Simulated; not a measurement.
# Mn3Os3As3, a composed functional: a self-consistent calculation at fixed positions

Program: an electronic-structure code (development build), plane waves with its own PAW datasets. The cell is a known structure type with other elements put in, at an estimated volume. It was generated, and needn't be a real material.

## Input

Lengths are in Å, energies in eV and positions fractional. Keys for the starting density, mixing and convergence are left out.

```yaml
crystal:
  lattice:
    - [6.4574, 0.0, 0.0]
    - [-3.2287, 5.592274, 0.0]
    - [0.0, 0.0, 3.581773]
  atoms:
    - { symbol: Mn, position: [0.594, 0.0, 0.5] }
    - { symbol: Mn, position: [0.406, 0.406, 0.5] }
    - { symbol: Mn, position: [0.0, 0.594, 0.5] }
    - { symbol: Os, position: [0.257, 0.0, 0.0] }
    - { symbol: Os, position: [0.743, 0.743, 0.0] }
    - { symbol: Os, position: [0.0, 0.257, 0.0] }
    - { symbol: As, position: [0.0, 0.0, 0.5] }
    - { symbol: As, position: [0.3333, 0.6667, 0.0] }
    - { symbol: As, position: [0.6667, 0.3333, 0.0] }
kpoints:
  mp_grid: { grid: [3, 3, 5], shift: [0.0, 0.0, 0.5] }
magnetization:
  spin_polarized: false
scf:
  occupations: { method: fermi_dirac }
  lower_state_search: "off"
hamiltonian:
  pseudopotentials: { kind: paw }
  xc:
    exchange: { pbe: { weight: 1.0, kappa: 1.246, mu: 0.1401 } }
    correlation: pbe
basis:
  ecutwfc: 420
```

## Result

- Free energy: -59864.8718 eV per cell, -6651.6524 eV per atom (its zero depends on the PAW datasets)
- Energy extrapolated to zero smearing: -59864.6225 eV per cell
- Valence electrons: 138
- k-points at the start of the run: 12
- Spin: not polarised

Electrons near each atom are the smooth valence density's integral over a sphere (radii in Å: Mn 1.40, Os 1.40, As 1.40). The spheres may overlap, only waves up to 11 Å⁻¹ are summed, and the values aren't ionic charges.

| Atom | Electrons |
|---|---|
| Mn 1 | 14.48 |
| Mn 2 | 14.48 |
| Mn 3 | 14.48 |
| Os 4 | 15.11 |
| Os 5 | 15.11 |
| Os 6 | 15.11 |
| As 7 | 15.07 |
| As 8 | 14.63 |
| As 9 | 14.63 |

Long-wave Fourier components of the smooth valence density, as its integral over the cell times exp(-iG·r), in electrons:

| h k l | d, Å | Re | Im |
|---|---|---|---|
| 0 1 0 | 5.592 | 3.43 | 0.00 |
| 1 0 0 | 5.592 | 3.43 | 0.00 |
| 1 -1 0 | 5.592 | 3.42 | 0.00 |
| 0 0 1 | 3.582 | 8.62 | 0.00 |
| 1 1 0 | 3.229 | 6.83 | 1.77 |
| 1 -2 0 | 3.229 | 6.83 | 1.77 |
| 2 -1 0 | 3.229 | 6.83 | -1.77 |
| 0 1 1 | 3.016 | -4.92 | 0.00 |
| 0 1 -1 | 3.016 | -4.92 | 0.00 |
| 1 0 1 | 3.016 | -4.92 | 0.00 |
| 1 0 -1 | 3.016 | -4.92 | 0.00 |
| 1 -1 1 | 3.016 | -4.93 | 0.00 |
| 1 -1 -1 | 3.016 | -4.93 | 0.00 |
| 0 2 0 | 2.796 | 9.06 | 0.00 |

This state isn't known to be the ground state.
